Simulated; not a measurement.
# F6PtZn, BLYP with spin-orbit coupling: a self-consistent calculation at fixed positions

Program: an electronic-structure code (development build), plane waves with its own PAW datasets. The cell is a crystal's, with a point defect. It was generated, and needn't be a real material. It carries a charge of -1 e.

## Input

Lengths are in Å, energies in eV and positions fractional. Keys for the starting density, mixing and convergence are left out.

```yaml
crystal:
  lattice:
    - [2.47818, 4.287523, 0.001503]
    - [-2.476424, 4.28651, 0.003808]
    - [-0.002717, -2.855175, 4.578391]
  atoms:
    - { symbol: F, position: [0.003714, 0.993701, 0.997493] }
    - { symbol: F, position: [0.218434, 0.647152, 0.726027] }
    - { symbol: F, position: [0.863935, 0.233859, 0.741892] }
    - { symbol: F, position: [0.639799, 0.872104, 0.751738] }
    - { symbol: F, position: [0.764115, 0.360977, 0.249966] }
    - { symbol: F, position: [0.137888, 0.763991, 0.25729] }
    - { symbol: Pt, position: [0.35757, 0.129387, 0.255369] }
    - { symbol: Zn, position: [0.495668, 0.505252, 0.494487] }
kpoints:
  mp_grid: { grid: [5, 5, 4], shift: [0.0, 0.0, 0.5] }
magnetization:
  noncollinear: true
  spin_orbit: true
scf:
  occupations: { method: fermi_dirac, width: 0.0688 }
hamiltonian:
  pseudopotentials: { kind: paw_fr }
  xc: blyp
total_charge: -1
basis:
  ecutwfc: 420
```

## Result

- Free energy: -20755.9712 eV per cell, -2594.4964 eV per atom (its zero depends on the PAW datasets)
- Energy extrapolated to zero smearing: -20755.9184 eV per cell
- Valence electrons: 73
- k-points at the start of the run: 50
- Spin: spinor wavefunctions, with every site's spin moment under 0.01 μB

Electrons near each atom are the smooth valence density's integral over a sphere (radii in Å: F 0.96, Pt 1.40, Zn 1.40). The spheres may overlap, only waves up to 11 Å⁻¹ are summed, and the values aren't ionic charges.

| Atom | Electrons |
|---|---|
| F 1 | 6.68 |
| F 2 | 6.67 |
| F 3 | 6.66 |
| F 4 | 6.68 |
| F 5 | 6.68 |
| F 6 | 6.70 |
| Pt 7 | 17.16 |
| Zn 8 | 13.19 |

Long-wave Fourier components of the smooth valence density, as the integral over the cell of the density times exp(-iG·r), in electrons:

| h k l | d, Å | Re | Im |
|---|---|---|---|
| 0 0 1 | 4.580 | -5.75 | -8.02 |
| 0 1 0 | 4.096 | 3.29 | -4.59 |
| 1 0 0 | 4.095 | -6.07 | -6.03 |
| 1 1 -1 | 4.091 | -0.95 | -7.08 |
| 1 0 -1 | 3.639 | 26.1 | -3.70 |
| 1 1 0 | 3.639 | 14.3 | -0.13 |
| 0 1 -1 | 3.636 | 25.8 | 3.23 |
| 0 1 1 | 2.683 | 4.43 | -2.69 |
| 1 0 1 | 2.681 | 3.20 | 4.97 |
| 1 1 -2 | 2.679 | 11.7 | 1.52 |
| 1 -1 0 | 2.477 | -1.08 | -4.45 |
| 2 1 -1 | 2.476 | -3.56 | 1.70 |
| 1 2 -1 | 2.475 | -3.48 | -3.61 |
| 1 1 1 | 2.315 | -5.50 | 2.69 |

A later search on this cell and these settings reached a state 3.3 meV per atom lower, so the state above isn't the ground state.
